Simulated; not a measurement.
# Rb4Na4S4, revPBE: a self-consistent calculation at fixed positions

Program: an electronic-structure code (development build), plane waves with its own PAW datasets. The cell is strained, with displaced atoms. It was generated, and needn't be a real material.

## Input

Lengths are in Å, energies in eV and positions fractional. Keys for the starting density, mixing and convergence are left out.

```yaml
crystal:
  lattice:
    - [4.707279, 0.137753, -7.27916]
    - [0.084027, 4.644389, -0.033377]
    - [4.7136, 0.030301, 7.283087]
  atoms:
    - { symbol: Rb, position: [0.189503, 0.501169, 0.821775] }
    - { symbol: Rb, position: [0.653075, 0.495393, 0.32624] }
    - { symbol: Rb, position: [0.059787, 0.995261, 0.442743] }
    - { symbol: Rb, position: [0.586361, 0.041231, 0.943529] }
    - { symbol: Na, position: [0.999026, 0.990647, 0.002283] }
    - { symbol: Na, position: [0.505317, 0.014493, 0.490122] }
    - { symbol: Na, position: [0.219762, 0.488952, 0.22031] }
    - { symbol: Na, position: [0.758109, 0.501656, 0.722169] }
    - { symbol: S, position: [0.401223, 0.497304, 0.633061] }
    - { symbol: S, position: [0.897027, 0.484881, 0.125126] }
    - { symbol: S, position: [0.35971, 0.958285, 0.14407] }
    - { symbol: S, position: [0.864021, 0.968028, 0.648164] }
kpoints:
  mp_grid: { grid: [3, 4, 3], shift: [0.0, 0.5, 0.0] }
magnetization:
  spin_polarized: false
scf:
  occupations: { method: cold, width: 0.295 }
  lower_state_search: "off"
hamiltonian:
  pseudopotentials: { kind: paw }
  xc: revpbe
basis:
  ecutwfc: 420
```

## Result

- Free energy: -22671.8863 eV per cell, -1889.3239 eV per atom (its zero depends on the PAW datasets)
- Energy extrapolated to zero smearing: -22671.8863 eV per cell
- Valence electrons: 96
- k-points at the start of the run: 18
- Spin: not polarised

Electrons near each atom are the smooth valence density's integral over a sphere (radii in Å: Rb 1.40, Na 1.40, S 1.32). The spheres may overlap, only waves up to 11 Å⁻¹ are summed, and the values aren't ionic charges.

| Atom | Electrons |
|---|---|
| Rb 1 | 7.51 |
| Rb 2 | 7.50 |
| Rb 3 | 7.50 |
| Rb 4 | 7.50 |
| Na 5 | 8.33 |
| Na 6 | 8.32 |
| Na 7 | 8.37 |
| Na 8 | 8.37 |
| S 9 | 5.29 |
| S 10 | 5.32 |
| S 11 | 5.34 |
| S 12 | 5.37 |

Long-wave Fourier components of the smooth valence density, as the integral over the cell of the density times exp(-iG·r), in electrons:

| h k l | d, Å | Re | Im |
|---|---|---|---|
| 0 0 1 | 7.912 | 0.25 | -0.26 |
| 1 0 0 | 7.902 | 1.04 | 0.79 |
| 1 0 -1 | 7.280 | 17.8 | -3.49 |
| 1 0 1 | 4.708 | 0.47 | -3.16 |
| 0 1 0 | 4.642 | -0.44 | -0.64 |
| 1 0 -2 | 4.316 | -0.19 | 4.03 |
| 2 0 -1 | 4.312 | 1.95 | 3.16 |
| 1 1 0 | 4.071 | 0.98 | 3.55 |
| 0 1 1 | 4.043 | -0.45 | -1.29 |
| 0 1 -1 | 3.965 | 0.11 | 0.32 |
| 0 0 2 | 3.956 | 0.14 | -4.07 |
| 2 0 0 | 3.951 | 2.35 | -4.52 |
| 1 1 -1 | 3.940 | 2.70 | 2.92 |
| 1 -1 0 | 3.938 | -0.67 | -0.70 |

This state isn't known to be the ground state.
